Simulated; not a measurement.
# ZrSi2N2, PBE0: a self-consistent calculation at fixed positions

Program: an electronic-structure code (development build), plane waves with its own PAW datasets. The cell is a known structure type with other elements put in, then strained and with its atoms displaced. It was generated, and needn't be a real material.

## Input

Lengths are in Å, energies in eV and positions fractional. Keys for the starting density, mixing and convergence are left out.

```yaml
crystal:
  lattice:
    - [0.000555, 3.673658, -0.001246]
    - [3.671641, 0.000555, 0.001167]
    - [1.834592, 1.838715, -4.74009]
  atoms:
    - { symbol: Zr, position: [0.010767, 0.999887, 0.996443] }
    - { symbol: Si, position: [0.385378, 0.386205, 0.228771] }
    - { symbol: Si, position: [0.609486, 0.621237, 0.770631] }
    - { symbol: "N", position: [0.75266, 0.24988, 0.483779] }
    - { symbol: "N", position: [0.246277, 0.747116, 0.502566] }
kpoints:
  mp_grid: { grid: [3, 3, 2], shift: [0, 0, 0] }
magnetization:
  spin_polarized: false
scf:
  occupations: { method: fermi_dirac }
hamiltonian:
  pseudopotentials: { kind: paw }
  xc: pbe0
basis:
  ecutwfc: 420
```

## Result

The hybrid ran on the mesh above. Its free energy and density were then corrected to a 5×5×4 mesh, by adding the change that a PBE run showed between the two meshes.

- Free energy: -6221.9154 eV per cell, -1244.3831 eV per atom (its zero depends on the PAW datasets)
- Valence electrons: 30
- k-points at the start of the run: 10
- Spin: not polarised

Electrons near each atom are the smooth valence density's integral over a sphere (radii in Å: Zr 1.40, Si 1.40, N 1.02). The spheres may overlap, only waves up to 11 Å⁻¹ are summed, and the values aren't ionic charges.

| Atom | Electrons |
|---|---|
| Zr 1 | 9.96 |
| Si 2 | 3.69 |
| Si 3 | 3.66 |
| N 4 | 4.64 |
| N 5 | 4.63 |

Long-wave Fourier components of the smooth valence density, as its integral over the cell times exp(-iG·r), in electrons:

| h k l | d, Å | Re | Im |
|---|---|---|---|
| 0 0 1 | 4.740 | 0.83 | -0.17 |
| 1 0 1 | 3.426 | 4.78 | -0.35 |
| 1 0 0 | 3.425 | 4.57 | -0.49 |
| 0 1 0 | 3.425 | 4.43 | 0.06 |
| 0 1 1 | 3.423 | 4.04 | 0.18 |
| 1 1 1 | 2.597 | 0.05 | -0.55 |
| 1 -1 0 | 2.597 | -0.03 | -0.23 |
| 1 0 2 | 2.397 | 4.07 | -0.15 |
| 0 1 -1 | 2.396 | 5.04 | -0.10 |
| 1 0 -1 | 2.395 | 4.11 | -0.37 |
| 0 1 2 | 2.394 | 5.18 | 0.24 |
| 0 0 2 | 2.370 | 9.32 | 0.68 |
| 1 -1 1 | 2.278 | 9.07 | 0.01 |
| 1 1 2 | 2.278 | 9.02 | 0.39 |

This state isn't known to be the ground state.
